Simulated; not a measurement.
# KYb2F7, PBEsol: a self-consistent calculation at fixed positions

Program: an electronic-structure code (development build), plane waves with its own PAW datasets. The cell is a slab in vacuum. It was generated, and needn't be a real material.

## Input

Lengths are in Å, energies in eV and positions fractional. Keys for the starting density, mixing and convergence are left out.

```yaml
crystal:
  lattice:
    - [4.134569, 0.0, 0.0]
    - [0.034981, 6.279642, 0.0]
    - [0.0, 0.0, 14.29064]
  atoms:
    - { symbol: K, position: [0.486128, 0.62609, 0.339123] }
    - { symbol: Yb, position: [0.033029, 0.07694, 0.207094] }
    - { symbol: Yb, position: [0.004548, 0.626359, 0.0562] }
    - { symbol: F, position: [0.984547, 0.967398, 0.343787] }
    - { symbol: F, position: [0.996619, 0.299538, 0.314005] }
    - { symbol: F, position: [0.03057, 0.755986, 0.195619] }
    - { symbol: F, position: [0.01351, 0.986534, 0.068311] }
    - { symbol: F, position: [0.472549, 0.060977, 0.234055] }
    - { symbol: F, position: [0.491459, 0.602316, 0.05297] }
    - { symbol: F, position: [0.834713, 0.309743, 0.140309] }
kpoints:
  mp_grid: { grid: [4, 3, 1], shift: [0.0, 0.0, 0.0] }
magnetization:
  spin_polarized: false
scf:
  occupations: { method: fermi_dirac }
  lower_state_search: "off"
hamiltonian:
  pseudopotentials: { kind: paw }
  xc: pbesol
basis:
  ecutwfc: 420
```

## Result

- Free energy: -34482.1083 eV per cell, -3448.2108 eV per atom (its zero depends on the PAW datasets)
- Energy extrapolated to zero smearing: -34481.7937 eV per cell
- Valence electrons: 106
- k-points at the start of the run: 7
- Spin: not polarised

Electrons near each atom are the smooth valence density's integral over a sphere (radii in Å: K 1.40, Yb 1.40, F 0.96). The spheres may overlap, only waves up to 11 Å⁻¹ are summed, and the values aren't ionic charges.

| Atom | Electrons |
|---|---|
| K 1 | 7.77 |
| Yb 2 | 23.05 |
| Yb 3 | 22.21 |
| F 4 | 6.66 |
| F 5 | 6.66 |
| F 6 | 6.77 |
| F 7 | 6.74 |
| F 8 | 6.81 |
| F 9 | 6.78 |
| F 10 | 6.77 |

Long-wave Fourier components of the smooth valence density, as the integral over the cell of the density times exp(-iG·r), in electrons:

| h k l | d, Å | Re | Im |
|---|---|---|---|
| 0 0 1 | 14.291 | 37.2 | -74.4 |
| 0 0 2 | 7.145 | -16.4 | -28.9 |
| 0 1 0 | 6.280 | 8.86 | 7.94 |
| 0 1 1 | 5.749 | -12.8 | -4.80 |
| 0 1 -1 | 5.749 | -4.75 | 30.2 |
| 0 0 3 | 4.763 | 6.88 | -8.76 |
| 0 1 2 | 4.717 | -26.0 | 21.8 |
| 0 1 -2 | 4.717 | -33.8 | 22.6 |
| 1 0 0 | 4.135 | 46.9 | -1.95 |
| 1 0 1 | 3.972 | 20.9 | -31.9 |
| 1 0 -1 | 3.972 | 25.0 | 32.9 |
| 0 1 3 | 3.795 | 0.99 | 41.1 |
| 0 1 -3 | 3.795 | -39.0 | -10.6 |
| 1 0 2 | 3.579 | -4.25 | -19.4 |

This state isn't known to be the ground state.
